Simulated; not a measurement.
# Rh4Eu2, PBE: a self-consistent calculation at fixed positions

Program: an electronic-structure code (development build), plane waves with its own PAW datasets. The cell matches entry 1524593 of the Crystallography Open Database, at 1.014 times its volume per atom.

## Input

Lengths are in Å, energies in eV and positions fractional. Keys for the starting density, mixing and convergence are left out.

```yaml
crystal:
  lattice:
    - [0.0, 3.779091, 3.779091]
    - [3.779091, 0.0, 3.779091]
    - [3.779091, 3.779091, 0.0]
  atoms:
    - { symbol: Rh, position: [0.625, 0.625, 0.625] }
    - { symbol: Rh, position: [0.125, 0.625, 0.625] }
    - { symbol: Rh, position: [0.625, 0.625, 0.125] }
    - { symbol: Rh, position: [0.625, 0.125, 0.625] }
    - { symbol: Eu, position: [0.0, 0.0, 0.0] }
    - { symbol: Eu, position: [0.25, 0.25, 0.25] }
kpoints:
  mp_grid: { grid: [4, 4, 4], shift: [0.0, 0.0, 0.0] }
magnetization:
  spin_polarized: false
scf:
  occupations: { method: fermi_dirac, width: 0.0374 }
  lower_state_search: "off"
hamiltonian:
  pseudopotentials: { kind: paw }
  xc: pbe
basis:
  ecutwfc: 420
```

## Result

- Free energy: -43134.5112 eV per cell, -7189.0852 eV per atom (its zero depends on the PAW datasets)
- Energy extrapolated to zero smearing: -43134.3818 eV per cell
- Valence electrons: 102
- k-points at the start of the run: 8
- Spin: not polarised

Electrons near each atom are the smooth valence density's integral over a sphere (radii in Å: Rh 1.40, Eu 1.40). The spheres may overlap, only waves up to 11 Å⁻¹ are summed, and the values aren't ionic charges.

| Atom | Electrons |
|---|---|
| Rh 1 | 16.35 |
| Rh 2 | 16.35 |
| Rh 3 | 16.35 |
| Rh 4 | 16.35 |
| Eu 5 | 14.87 |
| Eu 6 | 14.87 |

Long-wave Fourier components of the smooth valence density, as its integral over the cell times exp(-iG·r), in electrons:

| h k l | d, Å | Re | Im |
|---|---|---|---|
| 0 0 1 | 4.364 | -6.57 | 6.57 |
| 0 1 0 | 4.364 | -6.57 | 6.57 |
| 1 0 0 | 4.364 | -6.57 | 6.57 |
| 1 1 1 | 4.364 | -6.57 | -6.57 |
| 0 1 -1 | 2.672 | 17.0 | 0.00 |
| 1 0 -1 | 2.672 | 17.0 | 0.00 |
| 1 1 2 | 2.672 | 17.0 | 0.00 |
| 1 2 1 | 2.672 | 17.0 | 0.00 |
| 1 -1 0 | 2.672 | 17.0 | 0.00 |
| 2 1 1 | 2.672 | 17.0 | 0.00 |
| 0 1 2 | 2.279 | 18.4 | 18.4 |
| 0 2 1 | 2.279 | 18.4 | 18.4 |
| 1 0 2 | 2.279 | 18.4 | 18.4 |
| 1 2 2 | 2.279 | 18.4 | -18.4 |

A later search on this cell and these settings reached a state 1.0 meV per atom lower, so the state above isn't the ground state.
